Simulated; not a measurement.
# Tm2Rh4Ge4, PBE: a self-consistent calculation at fixed positions

Program: an electronic-structure code (development build), plane waves with its own PAW datasets. The cell is strained, with displaced atoms. It was generated, and needn't be a real material.

## Input

Lengths are in Å, energies in eV and positions fractional. Keys for the starting density, mixing and convergence are left out.

```yaml
crystal:
  lattice:
    - [-2.009511, 2.037425, 5.083171]
    - [4.068919, 0.009906, 0.016041]
    - [0.019812, 8.159434, 0.004043]
  atoms:
    - { symbol: Tm, position: [0.94334, 0.986119, 0.014164] }
    - { symbol: Tm, position: [0.936302, 0.941474, 0.521161] }
    - { symbol: Rh, position: [0.487251, 0.166769, 0.642132] }
    - { symbol: Rh, position: [0.55599, 0.309185, 0.110044] }
    - { symbol: Rh, position: [0.512148, 0.750929, 0.860681] }
    - { symbol: Rh, position: [0.504082, 0.746915, 0.374683] }
    - { symbol: Ge, position: [0.76404, 0.278904, 0.279961] }
    - { symbol: Ge, position: [0.732791, 0.33284, 0.819285] }
    - { symbol: Ge, position: [0.263094, 0.682657, 0.165254] }
    - { symbol: Ge, position: [0.232898, 0.535986, 0.705006] }
kpoints:
  mp_grid: { grid: [4, 5, 3], shift: [0.5, 0.5, 0.0] }
magnetization:
  spin_polarized: true
scf:
  occupations: { method: fermi_dirac }
hamiltonian:
  pseudopotentials: { kind: paw }
  xc: pbe
basis:
  ecutwfc: 420
```

## Result

- Free energy: -68618.9462 eV per cell, -6861.8946 eV per atom (its zero depends on the PAW datasets)
- Energy extrapolated to zero smearing: -68618.6894 eV per cell
- Valence electrons: 170
- k-points at the start of the run: 30
- Spin: collinear
- Total spin moment of the cell: about 2.8 μB

Electrons near each atom are the smooth valence density's integral over a sphere (radii in Å: Tm 1.40, Rh 1.40, Ge 1.40). The spheres may overlap, only waves up to 11 Å⁻¹ are summed, and the values aren't ionic charges. The spin moments are the program's own, from other spheres that don't overlap.

| Atom | Electrons | Spin moment, μB |
|---|---|---|
| Tm 1 | 21.03 | 1.38 |
| Tm 2 | 20.86 | 1.38 |
| Rh 3 | 16.57 | 0.01 |
| Rh 4 | 16.82 | 0.01 |
| Rh 5 | 16.80 | 0.01 |
| Rh 6 | 16.59 | 0.00 |
| Ge 7 | 13.94 | 0.00 |
| Ge 8 | 13.99 | 0.00 |
| Ge 9 | 13.28 | 0.00 |
| Ge 10 | 13.47 | 0.00 |

Long-wave Fourier components of the smooth valence density, as its integral over the cell times exp(-iG·r), in electrons:

| h k l | d, Å | Re | Im |
|---|---|---|---|
| 0 0 1 | 7.571 | 7.39 | 4.39 |
| 1 0 1 | 5.220 | 3.60 | 1.56 |
| 1 0 0 | 5.090 | -19.9 | 19.8 |
| 0 1 0 | 3.788 | 13.3 | 2.65 |
| 1 0 2 | 3.788 | 11.6 | 2.23 |
| 0 0 2 | 3.786 | 0.26 | -10.5 |
| 1 -1 0 | 3.768 | -1.68 | 14.6 |
| 1 0 -1 | 3.642 | -5.90 | 6.05 |
| 0 1 1 | 3.596 | -3.38 | -5.96 |
| 1 -1 1 | 3.574 | -2.34 | 2.18 |
| 0 1 -1 | 3.213 | -10.1 | -4.18 |
| 1 -1 -1 | 3.203 | -2.16 | -5.71 |
| 0 1 2 | 2.888 | 22.5 | 9.00 |
| 1 -1 2 | 2.874 | 24.8 | -4.46 |

This state isn't known to be the ground state. An open f shell has many self-consistent states, and a run often ends in a higher one.
